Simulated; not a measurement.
# Yb4Cd2Sb4, PBE: a self-consistent calculation at fixed positions

Program: an electronic-structure code (development build), plane waves with its own PAW datasets. The cell matches entry 4109270 of the Crystallography Open Database, at 1.039 times its volume per atom.

## Input

Lengths are in Å, energies in eV and positions fractional. Keys for the starting density, mixing and convergence are left out.

```yaml
crystal:
  lattice:
    - [4.677352, 0.0, 0.0]
    - [2.338676, -8.820167, 0.0]
    - [0.0, 0.0, -7.269624]
  atoms:
    - { symbol: Yb, position: [0.30247, 0.39506, 0.47018] }
    - { symbol: Yb, position: [0.69753, 0.60494, 0.97018] }
    - { symbol: Yb, position: [0.47879, 0.04242, 0.77876] }
    - { symbol: Yb, position: [0.52121, 0.95758, 0.27876] }
    - { symbol: Cd, position: [0.09896, 0.80208, 0.60448] }
    - { symbol: Cd, position: [0.90104, 0.19792, 0.10448] }
    - { symbol: Sb, position: [0.06721, 0.86558, 0.0] }
    - { symbol: Sb, position: [0.93279, 0.13442, 0.5] }
    - { symbol: Sb, position: [0.32152, 0.35696, 0.98907] }
    - { symbol: Sb, position: [0.67848, 0.64304, 0.48907] }
kpoints:
  mp_grid: { grid: [4, 2, 3], shift: [0.0, 0.5, 0.0] }
magnetization:
  spin_polarized: false
scf:
  occupations: { method: fermi_dirac }
  lower_state_search: "off"
hamiltonian:
  pseudopotentials: { kind: paw }
  xc: pbe
basis:
  ecutwfc: 420
```

## Result

- Free energy: -97634.2908 eV per cell, -9763.4291 eV per atom (its zero depends on the PAW datasets)
- Energy extrapolated to zero smearing: -97634.1620 eV per cell
- Valence electrons: 196
- k-points at the start of the run: 8
- Spin: not polarised

Electrons near each atom are the smooth valence density's integral over a sphere (radii in Å: Yb 1.40, Cd 1.40, Sb 1.40). The spheres may overlap, only waves up to 11 Å⁻¹ are summed, and the values aren't ionic charges.

| Atom | Electrons |
|---|---|
| Yb 1 | 21.95 |
| Yb 2 | 21.95 |
| Yb 3 | 22.03 |
| Yb 4 | 22.03 |
| Cd 5 | 18.76 |
| Cd 6 | 18.76 |
| Sb 7 | 13.22 |
| Sb 8 | 13.22 |
| Sb 9 | 13.19 |
| Sb 10 | 13.19 |

Long-wave Fourier components of the smooth valence density, as its integral over the cell times exp(-iG·r), in electrons:

| h k l | d, Å | Re | Im |
|---|---|---|---|
| 0 1 0 | 8.820 | 21.3 | 0.00 |
| 0 1 1 | 5.610 | -12.8 | -3.90 |
| 0 1 -1 | 5.610 | 12.8 | -3.90 |
| 1 0 0 | 4.521 | -14.0 | 0.00 |
| 1 1 0 | 4.521 | -14.0 | 0.00 |
| 0 2 0 | 4.410 | 9.65 | 0.00 |
| 1 0 1 | 3.839 | 10.6 | 20.0 |
| 1 0 -1 | 3.839 | -10.6 | 20.0 |
| 1 1 1 | 3.839 | -10.6 | -20.0 |
| 1 1 -1 | 3.839 | 10.6 | -20.0 |
| 0 2 1 | 3.771 | 12.3 | -11.7 |
| 0 2 -1 | 3.771 | -12.3 | -11.7 |
| 1 2 0 | 3.660 | 14.4 | 0.00 |
| 1 -1 0 | 3.660 | 14.4 | 0.00 |

This state isn't known to be the ground state.
